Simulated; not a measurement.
# Y2Tl6, PBE: a self-consistent calculation at fixed positions

Program: an electronic-structure code (development build), plane waves with its own PAW datasets. The cell is a crystal's, with a point defect. It was generated, and needn't be a real material.

## Input

Lengths are in Å, energies in eV and positions fractional. Keys for the starting density, mixing and convergence are left out.

```yaml
crystal:
  lattice:
    - [9.119024, -0.079798, 0.155449]
    - [-0.039899, 4.932181, 0.085877]
    - [0.077725, 0.085877, 4.650088]
  atoms:
    - { symbol: "Y", position: [0.014781, 0.504345, 0.513214] }
    - { symbol: Tl, position: [0.48804, 0.481871, 0.509724] }
    - { symbol: Tl, position: [0.285289, 0.016098, 0.487632] }
    - { symbol: Tl, position: [0.742847, 0.958513, 0.482928] }
    - { symbol: Tl, position: [0.237789, 0.494335, 0.999176] }
    - { symbol: Tl, position: [0.751332, 0.461738, 0.016947] }
    - { symbol: Tl, position: [0.994157, 0.948911, 0.04774] }
    - { symbol: "Y", position: [0.509131, 0.07377, 0.974074] }
kpoints:
  mp_grid: { grid: [2, 4, 4], shift: [0.5, 0.0, 0.0] }
magnetization:
  spin_polarized: false
scf:
  occupations: { method: fermi_dirac }
  lower_state_search: "off"
hamiltonian:
  pseudopotentials: { kind: paw }
  xc: pbe
basis:
  ecutwfc: 420
```

## Result

- Free energy: -76362.3450 eV per cell, -9545.2931 eV per atom (its zero depends on the PAW datasets)
- Energy extrapolated to zero smearing: -76362.2536 eV per cell
- Valence electrons: 100
- k-points at the start of the run: 16
- Spin: not polarised

Electrons near each atom are the smooth valence density's integral over a sphere (radii in Å: Y 1.40, Tl 1.40). The spheres may overlap, only waves up to 11 Å⁻¹ are summed, and the values aren't ionic charges.

| Atom | Electrons |
|---|---|
| Y 1 | 8.84 |
| Tl 2 | 11.40 |
| Tl 3 | 11.39 |
| Tl 4 | 11.36 |
| Tl 5 | 11.39 |
| Tl 6 | 11.38 |
| Tl 7 | 11.36 |
| Y 8 | 8.94 |

Long-wave Fourier components of the smooth valence density, as its integral over the cell times exp(-iG·r), in electrons:

| h k l | d, Å | Re | Im |
|---|---|---|---|
| 1 0 0 | 9.114 | -2.17 | -0.50 |
| 0 1 0 | 4.929 | -1.36 | -2.51 |
| 0 0 1 | 4.646 | -0.40 | -3.16 |
| 2 0 0 | 4.557 | -3.41 | 1.80 |
| 1 -1 0 | 4.368 | 2.57 | -5.38 |
| 1 1 0 | 4.304 | -0.23 | 9.83 |
| 1 0 1 | 4.198 | 8.51 | -1.80 |
| 1 0 -1 | 4.083 | 5.60 | 5.42 |
| 0 1 1 | 3.444 | -3.56 | -5.96 |
| 2 -1 0 | 3.376 | -0.20 | 3.66 |
| 0 1 -1 | 3.321 | -5.83 | -0.04 |
| 2 1 0 | 3.317 | 0.05 | 3.48 |
| 2 0 1 | 3.310 | -0.43 | -2.10 |
| 1 1 1 | 3.235 | 5.16 | 0.76 |

This state isn't known to be the ground state.
